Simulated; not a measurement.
# AsTh, PBEsol with spin-orbit coupling: a self-consistent calculation at fixed positions

Program: an electronic-structure code (development build), plane waves with its own PAW datasets. The cell is a known structure type with other elements put in, then strained and with its atoms displaced. It was generated, and needn't be a real material.

## Input

Lengths are in Å, energies in eV and positions fractional. Keys for the starting density, mixing and convergence are left out.

```yaml
crystal:
  lattice:
    - [0.024613, 3.009057, 3.212294]
    - [2.94953, 0.072564, 3.164342]
    - [2.946829, 2.958405, 0.075265]
  atoms:
    - { symbol: As, position: [0.485834, 0.472211, 0.565065] }
    - { symbol: Th, position: [0.997558, 0.958957, 0.95448] }
kpoints:
  mp_grid: { grid: [5, 5, 5], shift: [0.5, 0.5, 0.5] }
magnetization:
  noncollinear: true
  spin_orbit: true
scf:
  occupations: { method: methfessel_paxton, width: 0.0721 }
hamiltonian:
  pseudopotentials: { kind: paw_fr }
  xc: pbesol
basis:
  ecutwfc: 420
```

## Result

- Free energy: -17942.5440 eV per cell, -8971.2720 eV per atom (its zero depends on the PAW datasets)
- Energy extrapolated to zero smearing: -17942.5441 eV per cell
- Valence electrons: 27
- k-points at the start of the run: 63
- Spin: spinor wavefunctions, with every site's spin moment under 0.01 μB

Electrons near each atom are the smooth valence density's integral over a sphere (radii in Å: As 1.40, Th 1.40). The spheres may overlap, only waves up to 11 Å⁻¹ are summed, and the values aren't ionic charges.

| Atom | Electrons |
|---|---|
| As 1 | 14.45 |
| Th 2 | 8.62 |

Long-wave Fourier components of the smooth valence density, as its integral over the cell times exp(-iG·r), in electrons:

| h k l | d, Å | Re | Im |
|---|---|---|---|
| 1 1 1 | 3.536 | -6.74 | 4.39 |
| 1 0 0 | 3.498 | -6.06 | -0.92 |
| 0 1 0 | 3.427 | -6.13 | -0.66 |
| 0 0 1 | 3.425 | -5.42 | 5.79 |
| 1 1 0 | 3.149 | 14.2 | 3.87 |
| 1 0 1 | 2.946 | 12.9 | -2.06 |
| 0 1 1 | 2.936 | 12.7 | -0.46 |
| 2 1 1 | 2.196 | 9.21 | 0.42 |
| 1 2 1 | 2.157 | 8.73 | 1.30 |
| 1 0 -1 | 2.138 | 8.10 | 3.28 |
| 0 1 -1 | 2.109 | 7.67 | 4.14 |
| 1 1 2 | 2.087 | 7.16 | -2.97 |
| 1 -1 0 | 2.072 | 8.49 | -0.91 |
| 2 2 1 | 1.902 | -6.17 | -0.09 |

This state isn't known to be the ground state.
